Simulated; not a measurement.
# Co4Ti2Sn2, PBE: a self-consistent calculation at fixed positions

Program: an electronic-structure code (development build), plane waves with its own PAW datasets. The cell is a slab in vacuum. It was generated, and needn't be a real material.

## Input

Lengths are in Å, energies in eV and positions fractional. Keys for the starting density, mixing and convergence are left out.

```yaml
crystal:
  lattice:
    - [6.129167, 0.0, 0.0]
    - [-0.009805, -4.329451, 0.0]
    - [0.0, 0.0, 12.187057]
  atoms:
    - { symbol: Co, position: [0.491806, 0.283725, 0.097909] }
    - { symbol: Co, position: [0.996436, 0.749582, 0.262239] }
    - { symbol: Co, position: [0.987154, 0.249671, 0.087992] }
    - { symbol: Co, position: [0.513948, 0.750411, 0.263203] }
    - { symbol: Ti, position: [0.756156, 0.774035, 0.087024] }
    - { symbol: Ti, position: [0.258858, 0.265916, 0.26413] }
    - { symbol: Sn, position: [0.246303, 0.745361, 0.092003] }
    - { symbol: Sn, position: [0.775857, 0.249028, 0.263175] }
kpoints:
  mp_grid: { grid: [3, 4, 1], shift: [0.5, 0.5, 0.0] }
magnetization:
  spin_polarized: false
scf:
  occupations: { method: fermi_dirac }
  lower_state_search: "off"
hamiltonian:
  pseudopotentials: { kind: paw }
  xc: pbe
basis:
  ecutwfc: 420
```

## Result

- Free energy: -37549.1973 eV per cell, -4693.6497 eV per atom (its zero depends on the PAW datasets)
- Energy extrapolated to zero smearing: -37549.0412 eV per cell
- Valence electrons: 120
- k-points at the start of the run: 6
- Spin: not polarised

Electrons near each atom are the smooth valence density's integral over a sphere (radii in Å: Co 1.39, Ti 1.40, Sn 1.40). The spheres may overlap, only waves up to 11 Å⁻¹ are summed, and the values aren't ionic charges.

| Atom | Electrons |
|---|---|
| Co 1 | 16.63 |
| Co 2 | 16.67 |
| Co 3 | 16.63 |
| Co 4 | 16.54 |
| Ti 5 | 10.85 |
| Ti 6 | 10.83 |
| Sn 7 | 12.48 |
| Sn 8 | 12.53 |

Long-wave Fourier components of the smooth valence density, as its integral over the cell times exp(-iG·r), in electrons:

| h k l | d, Å | Re | Im |
|---|---|---|---|
| 0 0 1 | 12.187 | 44.1 | -89.8 |
| 1 0 0 | 6.129 | 2.09 | 2.04 |
| 0 0 2 | 6.093 | -31.3 | -40.3 |
| 1 0 1 | 5.476 | 3.30 | -1.97 |
| 1 0 -1 | 5.476 | -1.22 | -0.14 |
| 0 1 0 | 4.330 | -2.84 | 0.26 |
| 1 0 2 | 4.321 | -0.81 | -2.33 |
| 1 0 -2 | 4.321 | 2.16 | -2.79 |
| 0 1 1 | 4.080 | 2.75 | -6.46 |
| 0 1 -1 | 4.080 | -5.73 | -10.5 |
| 0 0 3 | 4.062 | 3.77 | -0.61 |
| 1 -1 0 | 3.540 | 1.58 | 3.24 |
| 1 1 0 | 3.532 | 4.29 | 1.78 |
| 0 1 2 | 3.529 | -10.2 | -11.2 |

This state isn't known to be the ground state.
